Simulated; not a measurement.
# O6B2Tl6Cd, a composed functional: a self-consistent calculation at fixed positions

Program: an electronic-structure code (development build), plane waves with its own PAW datasets. The cell is a crystal's, with a point defect. It was generated, and needn't be a real material.

## Input

Lengths are in Å, energies in eV and positions fractional. Keys for the starting density, mixing and convergence are left out.

```yaml
crystal:
  lattice:
    - [9.651882, 0.001344, -0.035697]
    - [-4.824777, 8.330553, 0.048113]
    - [-0.014529, 0.014223, 3.93944]
  atoms:
    - { symbol: O, position: [0.568077, 0.159674, 0.23727] }
    - { symbol: O, position: [0.411333, 0.567471, 0.751352] }
    - { symbol: O, position: [0.841095, 0.414597, 0.240031] }
    - { symbol: O, position: [0.431094, 0.837858, 0.755064] }
    - { symbol: O, position: [0.594194, 0.428392, 0.249697] }
    - { symbol: O, position: [0.16139, 0.587142, 0.737128] }
    - { symbol: B, position: [0.666871, 0.337032, 0.249682] }
    - { symbol: B, position: [0.334502, 0.663346, 0.761353] }
    - { symbol: Tl, position: [0.29602, 0.347447, 0.267368] }
    - { symbol: Tl, position: [0.940775, 0.295747, 0.749338] }
    - { symbol: Tl, position: [0.645662, 0.945407, 0.25283] }
    - { symbol: Tl, position: [0.704898, 0.647584, 0.766629] }
    - { symbol: Tl, position: [0.05942, 0.705164, 0.245824] }
    - { symbol: Tl, position: [0.354032, 0.05822, 0.748551] }
    - { symbol: Cd, position: [0.013667, 0.921734, 0.737679] }
kpoints:
  mp_grid: { grid: [2, 2, 5], shift: [0.5, 0.0, 0.0] }
magnetization:
  spin_polarized: false
scf:
  occupations: { method: gaussian, width: 0.0923 }
  lower_state_search: "off"
hamiltonian:
  pseudopotentials: { kind: paw }
  xc: { exchange: b88, correlation: lda }
basis:
  ecutwfc: 420
```

## Result

- Free energy: -81609.4967 eV per cell, -5440.6331 eV per atom (its zero depends on the PAW datasets)
- Energy extrapolated to zero smearing: -81609.4967 eV per cell
- Valence electrons: 140
- k-points at the start of the run: 10
- Spin: not polarised

Electrons near each atom are the smooth valence density's integral over a sphere (radii in Å: O 0.95, B 1.15, Tl 1.40, Cd 1.40). The spheres may overlap, only waves up to 11 Å⁻¹ are summed, and the values aren't ionic charges.

| Atom | Electrons |
|---|---|
| O 1 | 5.72 |
| O 2 | 5.75 |
| O 3 | 5.74 |
| O 4 | 5.74 |
| O 5 | 5.81 |
| O 6 | 5.74 |
| B 7 | 4.63 |
| B 8 | 4.44 |
| Tl 9 | 11.15 |
| Tl 10 | 11.16 |
| Tl 11 | 11.16 |
| Tl 12 | 11.21 |
| Tl 13 | 11.19 |
| Tl 14 | 11.21 |
| Cd 15 | 18.80 |

Long-wave Fourier components of the smooth valence density, as its integral over the cell times exp(-iG·r), in electrons:

| h k l | d, Å | Re | Im |
|---|---|---|---|
| 1 0 0 | 8.353 | 2.86 | -1.50 |
| 1 -1 0 | 8.351 | 0.05 | -10.9 |
| 0 1 0 | 8.331 | 1.12 | 8.38 |
| 2 -1 0 | 4.826 | 0.00 | -10.6 |
| 1 1 0 | 4.815 | 1.77 | 6.58 |
| 1 -2 0 | 4.813 | -4.80 | -14.2 |
| 2 0 0 | 4.176 | 14.1 | -2.73 |
| 2 -2 0 | 4.175 | 4.87 | -15.4 |
| 0 2 0 | 4.165 | 7.17 | 13.0 |
| 0 0 1 | 3.939 | -0.65 | 15.7 |
| 1 -1 -1 | 3.577 | 3.38 | -13.4 |
| 0 1 1 | 3.571 | -20.4 | 13.4 |
| 1 0 -1 | 3.567 | -14.9 | -12.5 |
| 1 0 1 | 3.559 | 11.9 | 17.0 |

This state isn't known to be the ground state.
